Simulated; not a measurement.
# Na2O10Ge2Ta2, PBE: a self-consistent calculation at fixed positions

Program: an electronic-structure code (development build), plane waves with its own PAW datasets. The cell is a slab in vacuum. It was generated, and needn't be a real material.

## Input

Lengths are in Å, energies in eV and positions fractional. Keys for the starting density, mixing and convergence are left out.

```yaml
crystal:
  lattice:
    - [5.603469, 0.0, 0.0]
    - [-1.795721, 7.184342, 0.0]
    - [0.0, 0.0, 21.47970659]
  atoms:
    - { symbol: Na, position: [0.041419, 0.520517, 0.58745285] }
    - { symbol: Na, position: [0.505544, 0.115606, 0.49892174] }
    - { symbol: O, position: [0.028185, 0.718297, 0.41027278] }
    - { symbol: O, position: [0.85104, 0.181881, 0.43707127] }
    - { symbol: Ge, position: [0.041603, 0.011199, 0.58919211] }
    - { symbol: Ge, position: [0.509604, 0.613882, 0.49870627] }
    - { symbol: O, position: [0.333172, 0.159475, 0.60427765] }
    - { symbol: O, position: [0.075783, 0.948024, 0.51180254] }
    - { symbol: O, position: [0.211176, 0.47463, 0.48546713] }
    - { symbol: O, position: [0.46932, 0.682949, 0.5751637] }
    - { symbol: Ta, position: [0.942856, 0.951791, 0.4270196] }
    - { symbol: Ta, position: [0.944639, 0.449121, 0.42765888] }
    - { symbol: O, position: [0.274276, 0.094083, 0.39572235] }
    - { symbol: O, position: [0.805141, 0.143769, 0.59280635] }
    - { symbol: O, position: [0.6081, 0.809508, 0.45001279] }
    - { symbol: O, position: [0.734712, 0.476118, 0.49369501] }
kpoints:
  mp_grid: { grid: [4, 3, 1], shift: [0.0, 0.0, 0.0] }
magnetization:
  spin_polarized: false
scf:
  occupations: { method: fermi_dirac }
  lower_state_search: "off"
hamiltonian:
  pseudopotentials: { kind: paw }
  xc: pbe
efield:
  axis: 3
  dipole_correction: true
  amplitude: 0.273
basis:
  ecutwfc: 420
```

## Result

- Free energy: -37101.3015 eV per cell, -2318.8313 eV per atom (its zero depends on the PAW datasets)
- Energy extrapolated to zero smearing: -37101.2410 eV per cell
- Valence electrons: 132
- k-points at the start of the run: 7
- Spin: not polarised

Electrons near each atom are the smooth valence density's integral over a sphere (radii in Å: Na 1.40, O 0.95, Ge 1.40, Ta 1.40). The spheres may overlap, only waves up to 11 Å⁻¹ are summed, and the values aren't ionic charges.

| Atom | Electrons |
|---|---|
| Na 1 | 8.18 |
| Na 2 | 8.32 |
| O 3 | 5.75 |
| O 4 | 5.83 |
| Ge 5 | 14.04 |
| Ge 6 | 14.78 |
| O 7 | 5.51 |
| O 8 | 5.78 |
| O 9 | 5.79 |
| O 10 | 5.60 |
| Ta 11 | 11.80 |
| Ta 12 | 11.76 |
| O 13 | 5.53 |
| O 14 | 5.48 |
| O 15 | 5.78 |
| O 16 | 5.78 |

Long-wave Fourier components of the smooth valence density, as its integral over the cell times exp(-iG·r), in electrons:

| h k l | d, Å | Re | Im |
|---|---|---|---|
| 0 0 1 | 21.480 | -119 | -1.06 |
| 0 0 2 | 10.740 | 84.3 | 3.06 |
| 0 1 0 | 7.184 | 8.22 | 1.14 |
| 0 0 3 | 7.160 | -40.5 | -6.51 |
| 0 1 1 | 6.813 | -1.73 | 0.02 |
| 0 1 -1 | 6.813 | -8.73 | -4.63 |
| 0 1 2 | 5.971 | -7.71 | 1.26 |
| 0 1 -2 | 5.971 | 2.97 | 8.89 |
| 1 0 0 | 5.436 | 20.5 | 0.80 |
| 0 0 4 | 5.370 | 1.60 | 11.1 |
| 1 0 1 | 5.270 | -11.0 | -5.28 |
| 1 0 -1 | 5.270 | -20.5 | 1.31 |
| 0 1 3 | 5.071 | 15.8 | -3.64 |
| 0 1 -3 | 5.071 | 6.51 | -11.7 |

This state isn't known to be the ground state.
